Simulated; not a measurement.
# Sn2CuNa6, r2SCAN0: a self-consistent calculation at fixed positions

Program: an electronic-structure code (development build), plane waves with its own PAW datasets. The cell is a known structure type with other elements put in, at an estimated volume. It was generated, and needn't be a real material.

## Input

Lengths are in Å, energies in eV and positions fractional. Keys for the starting density, mixing and convergence are left out.

```yaml
crystal:
  lattice:
    - [0.0, 5.505607, 0.0]
    - [5.068241, -2.752804, 0.0]
    - [1.31553, 0.0, -9.278195]
  atoms:
    - { symbol: Sn, position: [0.14474, 0.28948, 0.75097] }
    - { symbol: Sn, position: [0.85526, 0.71052, 0.24903] }
    - { symbol: Cu, position: [0.0, 0.0, 0.0] }
    - { symbol: Na, position: [0.4703, 0.9406, 0.7247] }
    - { symbol: Na, position: [0.5297, 0.0594, 0.2753] }
    - { symbol: Na, position: [0.2926, 0.5852, 0.0705] }
    - { symbol: Na, position: [0.7074, 0.4148, 0.9295] }
    - { symbol: Na, position: [0.1736, 0.3472, 0.4092] }
    - { symbol: Na, position: [0.8264, 0.6528, 0.5908] }
kpoints:
  mp_grid: { grid: [3, 3, 1], shift: [0, 0, 0] }
magnetization:
  spin_polarized: false
scf:
  occupations: { method: fermi_dirac }
hamiltonian:
  pseudopotentials: { kind: paw }
  xc: r2scan0
basis:
  ecutwfc: 500
```

## Result

The hybrid ran on the mesh above. Its free energy and density were then corrected to a 4×4×2 mesh, by adding the change that an r2SCAN run showed between the two meshes.

- Free energy: -27637.5905 eV per cell, -3070.8434 eV per atom (its zero depends on the PAW datasets)
- Valence electrons: 101
- k-points at the start of the run: 4
- Spin: not polarised

Electrons near each atom are the smooth valence density's integral over a sphere (radii in Å: Sn 1.40, Cu 1.40, Na 1.40). The spheres may overlap, only waves up to 11 Å⁻¹ are summed, and the values aren't ionic charges.

| Atom | Electrons |
|---|---|
| Sn 1 | 12.25 |
| Sn 2 | 12.25 |
| Cu 3 | 18.37 |
| Na 4 | 8.23 |
| Na 5 | 8.23 |
| Na 6 | 8.23 |
| Na 7 | 8.23 |
| Na 8 | 8.22 |
| Na 9 | 8.22 |

Long-wave Fourier components of the smooth valence density, as its integral over the cell times exp(-iG·r), in electrons:

| h k l | d, Å | Re | Im |
|---|---|---|---|
| 0 0 1 | 9.278 | 16.9 | 0.00 |
| 0 1 0 | 5.018 | 3.67 | 0.00 |
| 1 0 0 | 4.827 | 18.8 | 0.00 |
| 1 -1 0 | 4.827 | 18.8 | 0.00 |
| 0 1 1 | 4.699 | 22.7 | 0.00 |
| 0 0 2 | 4.639 | -3.65 | 0.00 |
| 1 0 1 | 4.406 | 15.9 | 0.00 |
| 1 -1 -1 | 4.406 | 15.9 | 0.00 |
| 0 1 -1 | 4.175 | -1.57 | 0.00 |
| 1 -1 1 | 4.168 | 3.60 | 0.00 |
| 1 0 -1 | 4.168 | 3.60 | 0.00 |
| 0 1 2 | 3.673 | 14.7 | 0.00 |
| 1 0 2 | 3.464 | 18.0 | 0.00 |
| 1 -1 -2 | 3.464 | 18.0 | 0.00 |

This state isn't known to be the ground state.
